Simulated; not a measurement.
# Cr2Te8Cl2, a composed functional: a self-consistent calculation at fixed positions

Program: an electronic-structure code (development build), plane waves with its own PAW datasets. The cell is a known structure type with other elements put in, at an estimated volume. It was generated, and needn't be a real material.

## Input

Lengths are in Å, energies in eV and positions fractional. Keys for the starting density, mixing and convergence are left out.

```yaml
crystal:
  lattice:
    - [6.57786, 0.0, 0.0]
    - [0.0, 6.57786, 0.0]
    - [0.0, 0.0, 8.339454]
  atoms:
    - { symbol: Cr, position: [0.25, 0.25, 0.0] }
    - { symbol: Cr, position: [0.75, 0.75, 0.0] }
    - { symbol: Te, position: [0.6065, 0.1065, 0.28849] }
    - { symbol: Te, position: [0.3935, 0.6065, 0.28849] }
    - { symbol: Te, position: [0.8935, 0.3935, 0.28849] }
    - { symbol: Te, position: [0.1065, 0.8935, 0.28849] }
    - { symbol: Te, position: [0.6065, 0.3935, 0.71151] }
    - { symbol: Te, position: [0.3935, 0.8935, 0.71151] }
    - { symbol: Te, position: [0.8935, 0.1065, 0.71151] }
    - { symbol: Te, position: [0.1065, 0.6065, 0.71151] }
    - { symbol: Cl, position: [0.25, 0.25, 0.5] }
    - { symbol: Cl, position: [0.75, 0.75, 0.5] }
kpoints:
  mp_grid: { grid: [3, 3, 2], shift: [0.0, 0.0, 0.0] }
magnetization:
  spin_polarized: false
scf:
  occupations: { method: fermi_dirac }
  lower_state_search: "off"
hamiltonian:
  pseudopotentials: { kind: paw }
  xc: { exchange: rpw86, correlation: pbe }
basis:
  ecutwfc: 420
```

## Result

- Free energy: -65233.1544 eV per cell, -5436.0962 eV per atom (its zero depends on the PAW datasets)
- Energy extrapolated to zero smearing: -65232.7880 eV per cell
- Valence electrons: 170
- k-points at the start of the run: 6
- Spin: not polarised

Electrons near each atom are the smooth valence density's integral over a sphere (radii in Å: Cr 1.40, Te 1.40, Cl 1.28). The spheres may overlap, only waves up to 11 Å⁻¹ are summed, and the values aren't ionic charges.

| Atom | Electrons |
|---|---|
| Cr 1 | 12.54 |
| Cr 2 | 12.54 |
| Te 3 | 13.99 |
| Te 4 | 13.99 |
| Te 5 | 13.99 |
| Te 6 | 13.99 |
| Te 7 | 13.99 |
| Te 8 | 13.99 |
| Te 9 | 13.99 |
| Te 10 | 13.99 |
| Cl 11 | 6.21 |
| Cl 12 | 6.21 |

Long-wave Fourier components of the smooth valence density, as its integral over the cell times exp(-iG·r), in electrons:

| h k l | d, Å | Re | Im |
|---|---|---|---|
| 0 0 1 | 8.339 | -14.8 | 0.00 |
| 1 1 0 | 4.651 | 4.68 | 0.00 |
| 1 -1 0 | 4.651 | -4.68 | 0.00 |
| 0 0 2 | 4.170 | -51.3 | 0.00 |
| 1 1 1 | 4.062 | -20.5 | 0.00 |
| 1 1 -1 | 4.062 | -20.5 | 0.00 |
| 1 -1 1 | 4.062 | 20.5 | 0.00 |
| 1 -1 -1 | 4.062 | 20.5 | 0.00 |
| 0 2 0 | 3.289 | -9.11 | 0.00 |
| 2 0 0 | 3.289 | -9.11 | 0.00 |
| 1 1 2 | 3.105 | -52.4 | 0.00 |
| 1 1 -2 | 3.105 | -52.4 | 0.00 |
| 1 -1 2 | 3.105 | 52.4 | 0.00 |
| 1 -1 -2 | 3.105 | 52.4 | 0.00 |

This state isn't known to be the ground state.
